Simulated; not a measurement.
# Na4Ag4O4, a composed functional: a self-consistent calculation at fixed positions

Program: an electronic-structure code (development build), plane waves with its own PAW datasets. The cell is a slab in vacuum. It was generated, and needn't be a real material.

## Input

Lengths are in Å, energies in eV and positions fractional. Keys for the starting density, mixing and convergence are left out.

```yaml
crystal:
  lattice:
    - [4.477058, 0.0, 0.0]
    - [-2.21649, 6.572082, 0.0]
    - [0.0, 0.0, 21.69253748]
  atoms:
    - { symbol: Na, position: [0.84633, 0.145515, 0.39183982] }
    - { symbol: Na, position: [0.82557, 0.147358, 0.59771949] }
    - { symbol: Na, position: [0.147231, 0.826467, 0.60102654] }
    - { symbol: Na, position: [0.183698, 0.848015, 0.39465965] }
    - { symbol: Ag, position: [0.524324, 0.504993, 0.39744642] }
    - { symbol: Ag, position: [0.326383, 0.148272, 0.50070855] }
    - { symbol: Ag, position: [0.500571, 0.524819, 0.60816018] }
    - { symbol: Ag, position: [0.662419, 0.79753, 0.49634156] }
    - { symbol: O, position: [0.665876, 0.805165, 0.59143165] }
    - { symbol: O, position: [0.654902, 0.826328, 0.39983005] }
    - { symbol: O, position: [0.352378, 0.202797, 0.40499757] }
    - { symbol: O, position: [0.308593, 0.186124, 0.59213373] }
kpoints:
  mp_grid: { grid: [4, 3, 1], shift: [0.0, 0.0, 0.0] }
magnetization:
  spin_polarized: false
scf:
  occupations: { method: fermi_dirac }
  lower_state_search: "off"
hamiltonian:
  pseudopotentials: { kind: paw }
  xc: { exchange: r2scan, correlation: pbesol }
efield:
  axis: 3
  dipole_correction: true
  amplitude: 0.009
basis:
  ecutwfc: 500
```

## Result

- Free energy: -38689.2175 eV per cell, -3224.1015 eV per atom (its zero depends on the PAW datasets)
- Energy extrapolated to zero smearing: -38689.2175 eV per cell
- Valence electrons: 136
- k-points at the start of the run: 7
- Spin: not polarised

Electrons near each atom are the smooth valence density's integral over a sphere (radii in Å: Na 1.40, Ag 1.40, O 0.95). The spheres may overlap, only waves up to 11 Å⁻¹ are summed, and the values aren't ionic charges.

| Atom | Electrons |
|---|---|
| Na 1 | 8.51 |
| Na 2 | 8.49 |
| Na 3 | 8.46 |
| Na 4 | 8.45 |
| Ag 5 | 18.20 |
| Ag 6 | 18.21 |
| Ag 7 | 18.29 |
| Ag 8 | 18.17 |
| O 9 | 5.75 |
| O 10 | 5.66 |
| O 11 | 5.68 |
| O 12 | 5.65 |

Long-wave Fourier components of the smooth valence density, as its integral over the cell times exp(-iG·r), in electrons:

| h k l | d, Å | Re | Im |
|---|---|---|---|
| 0 0 1 | 21.692 | -116 | -0.85 |
| 0 0 2 | 10.846 | 64.0 | 1.14 |
| 0 0 3 | 7.231 | -3.91 | -0.63 |
| 0 1 0 | 6.572 | 8.26 | 6.45 |
| 0 1 1 | 6.290 | -11.7 | -7.06 |
| 0 1 -1 | 6.290 | -8.74 | -3.89 |
| 0 1 2 | 5.621 | 16.9 | 4.72 |
| 0 1 -2 | 5.621 | 12.7 | 1.40 |
| 0 0 4 | 5.423 | -39.5 | -0.42 |
| 0 1 3 | 4.863 | -20.3 | -0.22 |
| 0 1 -3 | 4.863 | -17.6 | -0.62 |
| 0 0 5 | 4.338 | 50.7 | 1.32 |
| 1 0 0 | 4.242 | -41.3 | 1.59 |
| 1 -1 0 | 4.234 | 47.6 | -0.36 |

This state isn't known to be the ground state.
